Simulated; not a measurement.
# Bi8Rh4, r2SCAN: a self-consistent calculation at fixed positions

Program: an electronic-structure code (development build), plane waves with its own PAW datasets. The cell is disordered. It was generated, and needn't be a real material.

## Input

Lengths are in Å, energies in eV and positions fractional. Keys for the starting density, mixing and convergence are left out.

```yaml
crystal:
  lattice:
    - [7.288551, -0.081176, 0.561643]
    - [0.866811, 6.675145, 0.318252]
    - [-0.55926, 0.62663, 6.561245]
  atoms:
    - { symbol: Bi, position: [0.548387, 0.32135, 0.856136] }
    - { symbol: Bi, position: [0.158622, 0.307802, 0.013534] }
    - { symbol: Bi, position: [0.56248, 0.02007, 0.541325] }
    - { symbol: Bi, position: [0.282073, 0.706176, 0.742286] }
    - { symbol: Bi, position: [0.957893, 0.718487, 0.070005] }
    - { symbol: Bi, position: [0.915839, 0.095515, 0.754966] }
    - { symbol: Bi, position: [0.233864, 0.915703, 0.303269] }
    - { symbol: Bi, position: [0.202715, 0.307466, 0.505472] }
    - { symbol: Rh, position: [0.555956, 0.875072, 0.995208] }
    - { symbol: Rh, position: [0.560677, 0.601113, 0.413185] }
    - { symbol: Rh, position: [0.834814, 0.265671, 0.312854] }
    - { symbol: Rh, position: [0.915755, 0.740884, 0.519892] }
kpoints:
  mp_grid: { grid: [3, 3, 3], shift: [0.0, 0.5, 0.0] }
magnetization:
  spin_polarized: false
scf:
  occupations: { method: fermi_dirac }
  lower_state_search: "off"
hamiltonian:
  pseudopotentials: { kind: paw }
  xc: r2scan
basis:
  ecutwfc: 500
```

## Result

- Free energy: -124941.7554 eV per cell, -10411.8129 eV per atom (its zero depends on the PAW datasets)
- Energy extrapolated to zero smearing: -124941.5931 eV per cell
- Valence electrons: 188
- k-points at the start of the run: 14
- Spin: not polarised

Electrons near each atom are the smooth valence density's integral over a sphere (radii in Å: Bi 1.40, Rh 1.40). The spheres may overlap, only waves up to 11 Å⁻¹ are summed, and the values aren't ionic charges.

| Atom | Electrons |
|---|---|
| Bi 1 | 12.83 |
| Bi 2 | 12.89 |
| Bi 3 | 12.86 |
| Bi 4 | 12.85 |
| Bi 5 | 12.82 |
| Bi 6 | 12.89 |
| Bi 7 | 12.90 |
| Bi 8 | 12.85 |
| Rh 9 | 15.94 |
| Rh 10 | 15.90 |
| Rh 11 | 15.91 |
| Rh 12 | 15.97 |

Long-wave Fourier components of the smooth valence density, as its integral over the cell times exp(-iG·r), in electrons:

| h k l | d, Å | Re | Im |
|---|---|---|---|
| 1 0 0 | 7.255 | 1.28 | 2.05 |
| 0 1 0 | 6.631 | 9.83 | 7.07 |
| 0 0 1 | 6.557 | -16.3 | 0.95 |
| 1 1 0 | 5.225 | -2.13 | -1.13 |
| 0 1 1 | 5.004 | 5.19 | 1.39 |
| 1 0 -1 | 4.927 | -5.39 | 3.60 |
| 1 0 1 | 4.804 | 3.88 | -13.5 |
| 1 -1 0 | 4.619 | -1.41 | 11.2 |
| 0 1 -1 | 4.382 | -0.01 | -7.57 |
| 1 1 1 | 4.269 | -34.1 | 10.3 |
| 1 -1 -1 | 3.984 | 4.55 | 3.11 |
| 1 1 -1 | 3.926 | 17.1 | -1.60 |
| 2 0 0 | 3.627 | 16.0 | -6.07 |
| 1 -1 1 | 3.598 | -16.8 | 7.67 |

This state isn't known to be the ground state.
